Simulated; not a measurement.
# PbTe, ωPBEh: a self-consistent calculation at fixed positions

Program: an electronic-structure code (development build), plane waves with its own PAW datasets. The cell is a known structure type with other elements put in, at an estimated volume. It was generated, and needn't be a real material.

## Input

Lengths are in Å, energies in eV and positions fractional. Keys for the starting density, mixing and convergence are left out.

```yaml
crystal:
  lattice:
    - [0.0, 3.222814, 3.222814]
    - [3.222814, 0.0, 3.222814]
    - [3.222814, 3.222814, 0.0]
  atoms:
    - { symbol: Pb, position: [0.0, 0.0, 0.0] }
    - { symbol: Te, position: [0.5, 0.5, 0.5] }
kpoints:
  mp_grid: { grid: [3, 3, 3], shift: [0, 0, 0] }
magnetization:
  spin_polarized: false
scf:
  occupations: { method: fermi_dirac }
hamiltonian:
  pseudopotentials: { kind: paw }
  xc: wpbeh
basis:
  ecutwfc: 420
```

## Result

The hybrid ran on the mesh above. Its free energy and density were then corrected to a 5×5×5 mesh, by adding the change that a PBE run showed between the two meshes.

- Free energy: -18879.5909 eV per cell, -9439.7955 eV per atom (its zero depends on the PAW datasets)
- Valence electrons: 30
- k-points at the start of the run: 4
- Spin: not polarised

Electrons near each atom are the smooth valence density's integral over a sphere (radii in Å: Pb 1.40, Te 1.40). The spheres may overlap, only waves up to 11 Å⁻¹ are summed, and the values aren't ionic charges.

| Atom | Electrons |
|---|---|
| Pb 1 | 11.86 |
| Te 2 | 14.13 |

Long-wave Fourier components of the smooth valence density, as its integral over the cell times exp(-iG·r), in electrons:

| h k l | d, Å | Re | Im |
|---|---|---|---|
| 0 1 0 | 3.721 | -2.11 | 0.00 |
| 1 0 0 | 3.721 | -2.11 | 0.00 |
| 0 0 1 | 3.721 | -2.11 | 0.00 |
| 1 1 1 | 3.721 | -2.11 | 0.00 |
| 1 1 0 | 3.223 | 18.0 | 0.00 |
| 0 1 1 | 3.223 | 18.0 | 0.00 |
| 1 0 1 | 3.223 | 18.0 | 0.00 |
| 1 2 1 | 2.279 | 12.3 | 0.00 |
| 1 -1 0 | 2.279 | 12.3 | 0.00 |
| 2 1 1 | 2.279 | 12.3 | 0.00 |
| 0 1 -1 | 2.279 | 12.3 | 0.00 |
| 1 0 -1 | 2.279 | 12.3 | 0.00 |
| 1 1 2 | 2.279 | 12.3 | 0.00 |
| 1 2 0 | 1.943 | -1.61 | 0.00 |

This state isn't known to be the ground state.
